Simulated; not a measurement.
# FeSc3C4, a composed functional: a self-consistent calculation at fixed positions

Program: an electronic-structure code (development build), plane waves with its own PAW datasets. The cell is disordered. It was generated, and needn't be a real material.

## Input

Lengths are in Å, energies in eV and positions fractional. Keys for the starting density, mixing and convergence are left out.

```yaml
crystal:
  lattice:
    - [5.035558, -0.569232, 0.389088]
    - [-0.716977, 4.134464, 0.028453]
    - [-0.57944, 0.684564, 4.415388]
  atoms:
    - { symbol: Fe, position: [0.458929, 0.626032, 0.856984] }
    - { symbol: Sc, position: [0.017617, 0.196576, 0.737462] }
    - { symbol: Sc, position: [0.499274, 0.183923, 0.504851] }
    - { symbol: Sc, position: [0.795586, 0.829103, 0.274018] }
    - { symbol: C, position: [0.102741, 0.711275, 0.991509] }
    - { symbol: C, position: [0.837878, 0.375719, 0.113592] }
    - { symbol: C, position: [0.115247, 0.751927, 0.616924] }
    - { symbol: C, position: [0.29631, 0.597, 0.411901] }
kpoints:
  mp_grid: { grid: [4, 5, 4], shift: [0.0, 0.5, 0.5] }
magnetization:
  spin_polarized: false
scf:
  occupations: { method: fermi_dirac }
  lower_state_search: "off"
hamiltonian:
  pseudopotentials: { kind: paw }
  xc: { exchange: { pbe: 0.55, slater: 0.45 }, correlation: pbesol }
basis:
  ecutwfc: 420
```

## Result

- Free energy: -11749.6723 eV per cell, -1468.7090 eV per atom (its zero depends on the PAW datasets)
- Energy extrapolated to zero smearing: -11749.6036 eV per cell
- Valence electrons: 65
- k-points at the start of the run: 40
- Spin: not polarised

Electrons near each atom are the smooth valence density's integral over a sphere (radii in Å: Fe 1.40, Sc 1.40, C 1.06). The spheres may overlap, only waves up to 11 Å⁻¹ are summed, and the values aren't ionic charges.

| Atom | Electrons |
|---|---|
| Fe 1 | 16.06 |
| Sc 2 | 10.28 |
| Sc 3 | 10.05 |
| Sc 4 | 10.21 |
| C 5 | 3.86 |
| C 6 | 3.75 |
| C 7 | 4.08 |
| C 8 | 3.75 |

Long-wave Fourier components of the smooth valence density, as its integral over the cell times exp(-iG·r), in electrons:

| h k l | d, Å | Re | Im |
|---|---|---|---|
| 1 0 0 | 4.880 | -5.22 | -0.64 |
| 0 0 1 | 4.432 | -1.23 | 9.52 |
| 0 1 0 | 3.974 | -4.82 | 6.92 |
| 1 -1 0 | 3.597 | 6.41 | 10.5 |
| 1 0 -1 | 3.315 | -10.2 | 4.37 |
| 1 0 1 | 3.248 | 12.0 | -2.82 |
| 0 1 1 | 3.238 | -5.22 | 3.88 |
| 1 -1 -1 | 3.051 | 13.2 | 7.25 |
| 0 1 -1 | 2.741 | -10.6 | 12.9 |
| 1 1 0 | 2.738 | 8.40 | 0.88 |
| 1 -1 1 | 2.591 | -6.24 | 9.82 |
| 1 1 1 | 2.445 | 18.0 | 1.50 |
| 2 0 0 | 2.440 | 13.1 | 5.85 |
| 2 -1 0 | 2.389 | 0.40 | 2.43 |

This state isn't known to be the ground state.
